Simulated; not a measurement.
# Ba8InClO5, BLYP: a self-consistent calculation at fixed positions

Program: an electronic-structure code (development build), plane waves with its own PAW datasets. The system is an isolated atom, molecule or cluster in a periodic box.

## Input

Lengths are in Å, energies in eV and positions fractional. Keys for the starting density, mixing and convergence are left out.

```yaml
crystal:
  lattice:
    - [14.443946, 0.0, 0.0]
    - [0.0, 14.443946, 0.0]
    - [0.0, 0.0, 14.443946]
  atoms:
    - { symbol: Ba, position: [0.35381892, 0.35381892, 0.641433451] }
    - { symbol: Ba, position: [0.35381892, 0.35381892, 0.363728353] }
    - { symbol: In, position: [0.5, 0.5, 0.5] }
    - { symbol: Cl, position: [0.5, 0.5, 0.288193943] }
    - { symbol: O, position: [0.5, 0.35381892, 0.479696901] }
    - { symbol: O, position: [0.35381892, 0.5, 0.479696901] }
    - { symbol: Ba, position: [0.64618108, 0.35381892, 0.641433451] }
    - { symbol: Ba, position: [0.64618108, 0.35381892, 0.363728353] }
    - { symbol: O, position: [0.64618108, 0.5, 0.479696901] }
    - { symbol: Ba, position: [0.35381892, 0.64618108, 0.641433451] }
    - { symbol: Ba, position: [0.35381892, 0.64618108, 0.363728353] }
    - { symbol: O, position: [0.5, 0.64618108, 0.479696901] }
    - { symbol: Ba, position: [0.64618108, 0.64618108, 0.641433451] }
    - { symbol: Ba, position: [0.64618108, 0.64618108, 0.363728353] }
    - { symbol: O, position: [0.5, 0.5, 0.641433451] }
kpoints:
  mp_grid: { grid: [1, 1, 1], shift: [0.0, 0.0, 0.0] }
magnetization:
  spin_polarized: false
scf:
  occupations: { method: fermi_dirac }
  lower_state_search: "off"
hamiltonian:
  pseudopotentials: { kind: paw }
  xc: blyp
basis:
  ecutwfc: 420
```

## Result

- Free energy: -57298.9997 eV per cell, -3819.9333 eV per atom (its zero depends on the PAW datasets)
- Energy extrapolated to zero smearing: -57298.7591 eV per cell
- Valence electrons: 130
- k-points at the start of the run: 1
- Spin: not polarised

Electrons near each atom are the smooth valence density's integral over a sphere (radii in Å: Ba 1.40, In 1.40, Cl 1.28, O 0.95). The spheres may overlap, only waves up to 11 Å⁻¹ are summed, and the values aren't ionic charges.

| Atom | Electrons |
|---|---|
| Ba 1 | 7.26 |
| Ba 2 | 7.32 |
| In 3 | 11.87 |
| Cl 4 | 6.24 |
| O 5 | 5.58 |
| O 6 | 5.58 |
| Ba 7 | 7.26 |
| Ba 8 | 7.32 |
| O 9 | 5.58 |
| Ba 10 | 7.26 |
| Ba 11 | 7.32 |
| O 12 | 5.58 |
| Ba 13 | 7.26 |
| Ba 14 | 7.32 |
| O 15 | 5.58 |

Long-wave Fourier components of the smooth valence density, as its integral over the cell times exp(-iG·r), in electrons:

| h k l | d, Å | Re | Im |
|---|---|---|---|
| 0 0 1 | 14.444 | -90.2 | -4.06 |
| 0 1 0 | 14.444 | -90.3 | 0.00 |
| 1 0 0 | 14.444 | -90.3 | 0.00 |
| 0 1 1 | 10.213 | 64.2 | 3.76 |
| 0 1 -1 | 10.213 | 64.2 | -3.76 |
| 1 0 1 | 10.213 | 64.2 | 3.76 |
| 1 0 -1 | 10.213 | 64.2 | -3.76 |
| 1 1 0 | 10.213 | 65.4 | 0.00 |
| 1 -1 0 | 10.213 | 65.4 | 0.00 |
| 1 1 1 | 8.339 | -47.2 | -3.32 |
| 1 1 -1 | 8.339 | -47.2 | 3.32 |
| 1 -1 1 | 8.339 | -47.2 | -3.32 |
| 1 -1 -1 | 8.339 | -47.2 | 3.32 |
| 0 0 2 | 7.222 | 17.6 | 3.39 |

This state isn't known to be the ground state.
